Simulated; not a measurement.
# Mn2W2Ge2, r2SCAN: a self-consistent calculation at fixed positions

Program: an electronic-structure code (development build), plane waves with its own PAW datasets. The cell is a known structure type with other elements put in, at an estimated volume. It was generated, and needn't be a real material.

## Input

Lengths are in Å, energies in eV and positions fractional. Keys for the starting density, mixing and convergence are left out.

```yaml
crystal:
  lattice:
    - [3.921132, 0.0, 0.0]
    - [0.0, 3.921132, 0.0]
    - [0.0, 0.0, 6.739156]
  atoms:
    - { symbol: Mn, position: [0.0, 0.0, 0.0] }
    - { symbol: Mn, position: [0.5, 0.5, 0.0] }
    - { symbol: W, position: [0.5, 0.0, 0.6616] }
    - { symbol: W, position: [0.0, 0.5, 0.3384] }
    - { symbol: Ge, position: [0.5, 0.0, 0.2197] }
    - { symbol: Ge, position: [0.0, 0.5, 0.7803] }
kpoints:
  mp_grid: { grid: [5, 5, 3], shift: [0.0, 0.0, 0.5] }
magnetization:
  spin_polarized: false
scf:
  occupations: { method: fermi_dirac, width: 0.0257 }
  lower_state_search: "off"
hamiltonian:
  pseudopotentials: { kind: paw }
  xc: r2scan
basis:
  ecutwfc: 500
```

## Result

- Free energy: -37202.8965 eV per cell, -6200.4828 eV per atom (its zero depends on the PAW datasets)
- Energy extrapolated to zero smearing: -37202.8893 eV per cell
- Valence electrons: 86
- k-points at the start of the run: 12
- Spin: not polarised

Electrons near each atom are the smooth valence density's integral over a sphere (radii in Å: Mn 1.40, W 1.40, Ge 1.40). The spheres may overlap, only waves up to 11 Å⁻¹ are summed, and the values aren't ionic charges.

| Atom | Electrons |
|---|---|
| Mn 1 | 14.71 |
| Mn 2 | 14.71 |
| W 3 | 11.85 |
| W 4 | 11.85 |
| Ge 5 | 13.26 |
| Ge 6 | 13.26 |

Long-wave Fourier components of the smooth valence density, as its integral over the cell times exp(-iG·r), in electrons:

| h k l | d, Å | Re | Im |
|---|---|---|---|
| 0 0 1 | 6.739 | 19.8 | 0.00 |
| 0 1 1 | 3.389 | 0.00 | -6.25 |
| 0 1 -1 | 3.389 | 0.00 | 6.25 |
| 1 0 1 | 3.389 | 0.00 | 6.25 |
| 1 0 -1 | 3.389 | 0.00 | -6.25 |
| 0 0 2 | 3.370 | -4.08 | 0.00 |
| 1 1 0 | 2.773 | -11.8 | 0.00 |
| 1 -1 0 | 2.773 | -11.8 | 0.00 |
| 1 1 1 | 2.564 | 21.5 | 0.00 |
| 1 1 -1 | 2.564 | 21.5 | 0.00 |
| 1 -1 1 | 2.564 | 21.5 | 0.00 |
| 1 -1 -1 | 2.564 | 21.5 | 0.00 |
| 0 1 2 | 2.556 | 0.00 | -17.0 |
| 0 1 -2 | 2.556 | 0.00 | 17.0 |

This state isn't known to be the ground state.
